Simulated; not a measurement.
# La3TbP4, PBE: a self-consistent calculation at fixed positions

Program: an electronic-structure code (development build), plane waves with its own PAW datasets. The cell is a crystal's, with a point defect. It was generated, and needn't be a real material.

## Input

Lengths are in Å, energies in eV and positions fractional. Keys for the starting density, mixing and convergence are left out.

```yaml
crystal:
  lattice:
    - [-2.987625, -0.010526, 2.984962]
    - [2.97228, -5.987201, 2.990668]
    - [2.997901, 5.991771, 2.974187]
  atoms:
    - { symbol: La, position: [0.945694, 0.244696, 0.693713] }
    - { symbol: La, position: [0.005916, 0.763458, 0.200539] }
    - { symbol: La, position: [0.530012, 0.227451, 0.293564] }
    - { symbol: Tb, position: [0.454804, 0.771447, 0.770759] }
    - { symbol: P, position: [0.954283, 0.989789, 0.976564] }
    - { symbol: P, position: [0.002565, 0.483395, 0.473468] }
    - { symbol: P, position: [0.472258, 0.981097, 0.497512] }
    - { symbol: P, position: [0.599233, 0.515564, 0.983604] }
kpoints:
  mp_grid: { grid: [4, 3, 3], shift: [0.5, 0.5, 0.5] }
magnetization:
  spin_polarized: false
scf:
  occupations: { method: fermi_dirac }
  lower_state_search: "off"
hamiltonian:
  pseudopotentials: { kind: paw }
  xc: pbe
basis:
  ecutwfc: 420
```

## Result

- Free energy: -31721.1514 eV per cell, -3965.1439 eV per atom (its zero depends on the PAW datasets)
- Energy extrapolated to zero smearing: -31720.6968 eV per cell
- Valence electrons: 72
- k-points at the start of the run: 18
- Spin: not polarised

Electrons near each atom are the smooth valence density's integral over a sphere (radii in Å: La 1.40, Tb 1.40, P 1.39). The spheres may overlap, only waves up to 11 Å⁻¹ are summed, and the values aren't ionic charges.

| Atom | Electrons |
|---|---|
| La 1 | 8.29 |
| La 2 | 8.31 |
| La 3 | 8.29 |
| Tb 4 | 16.81 |
| P 5 | 4.60 |
| P 6 | 4.54 |
| P 7 | 4.66 |
| P 8 | 4.55 |

Long-wave Fourier components of the smooth valence density, as its integral over the cell times exp(-iG·r), in electrons:

| h k l | d, Å | Re | Im |
|---|---|---|---|
| 0 0 1 | 6.903 | -0.53 | 8.45 |
| 0 1 0 | 6.896 | 4.51 | 8.77 |
| 0 1 -1 | 5.989 | 8.53 | 8.85 |
| 1 0 0 | 4.223 | -7.15 | 1.26 |
| 0 1 1 | 4.220 | -8.24 | 9.52 |
| 0 1 -2 | 3.611 | -1.70 | -7.89 |
| 1 0 -1 | 3.608 | -2.41 | 9.55 |
| 0 2 -1 | 3.608 | 3.60 | 7.44 |
| 1 1 0 | 3.605 | 4.02 | -9.28 |
| 1 -1 0 | 3.598 | -8.80 | 6.20 |
| 1 0 1 | 3.597 | 2.53 | -6.78 |
| 1 1 -1 | 3.460 | -17.9 | -3.50 |
| 0 0 2 | 3.451 | -15.0 | 1.87 |
| 0 2 0 | 3.448 | -17.4 | 3.49 |

This state isn't known to be the ground state.
